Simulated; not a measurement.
# MgSnNi2, a composed functional: a self-consistent calculation at fixed positions

Program: an electronic-structure code (development build), plane waves with its own PAW datasets. The cell matches entry 1522736 of the Crystallography Open Database, at 0.981 times its volume per atom.

## Input

Lengths are in Å, energies in eV and positions fractional. Keys for the starting density, mixing and convergence are left out.

```yaml
crystal:
  lattice:
    - [0.0, 3.028793, 3.028793]
    - [3.028793, 0.0, 3.028793]
    - [3.028793, 3.028793, 0.0]
  atoms:
    - { symbol: Mg, position: [0.5, 0.5, 0.5] }
    - { symbol: Sn, position: [0.0, 0.0, 0.0] }
    - { symbol: Ni, position: [0.25, 0.25, 0.25] }
    - { symbol: Ni, position: [0.75, 0.75, 0.75] }
kpoints:
  mp_grid: { grid: [3, 3, 3], shift: [0, 0, 0] }
magnetization:
  spin_polarized: false
scf:
  occupations: { method: fermi_dirac, width: 0.0837 }
hamiltonian:
  pseudopotentials: { kind: paw }
  xc: { exchange: pbesol, correlation: pbesol, exx: { coeff: 0.449 } }
basis:
  ecutwfc: 420
```

## Result

The hybrid ran on the mesh above. Its free energy and density were then corrected to a 5×5×5 mesh, by adding the change that a PBEsol run showed between the two meshes.

- Free energy: -19553.2522 eV per cell, -4888.3131 eV per atom (its zero depends on the PAW datasets)
- Valence electrons: 60
- k-points at the start of the run: 4
- Spin: not polarised

Electrons near each atom are the smooth valence density's integral over a sphere (radii in Å: Mg 1.40, Sn 1.40, Ni 1.38). The spheres may overlap, only waves up to 11 Å⁻¹ are summed, and the values aren't ionic charges.

| Atom | Electrons |
|---|---|
| Mg 1 | 9.36 |
| Sn 2 | 12.56 |
| Ni 3 | 17.89 |
| Ni 4 | 17.89 |

Long-wave Fourier components of the smooth valence density, as its integral over the cell times exp(-iG·r), in electrons:

| h k l | d, Å | Re | Im |
|---|---|---|---|
| 0 0 1 | 3.497 | 1.60 | 0.00 |
| 0 1 0 | 3.497 | 1.60 | 0.00 |
| 1 0 0 | 3.497 | 1.60 | 0.00 |
| 1 1 1 | 3.497 | 1.60 | 0.00 |
| 0 1 1 | 3.029 | -12.3 | 0.00 |
| 1 0 1 | 3.029 | -12.3 | 0.00 |
| 1 1 0 | 3.029 | -12.3 | 0.00 |
| 0 1 -1 | 2.142 | 34.0 | 0.00 |
| 1 0 -1 | 2.142 | 34.0 | 0.00 |
| 1 1 2 | 2.142 | 34.0 | 0.00 |
| 1 2 1 | 2.142 | 34.0 | 0.00 |
| 1 -1 0 | 2.142 | 34.0 | 0.00 |
| 2 1 1 | 2.142 | 34.0 | 0.00 |
| 0 1 2 | 1.826 | -0.82 | 0.00 |

This state isn't known to be the ground state.
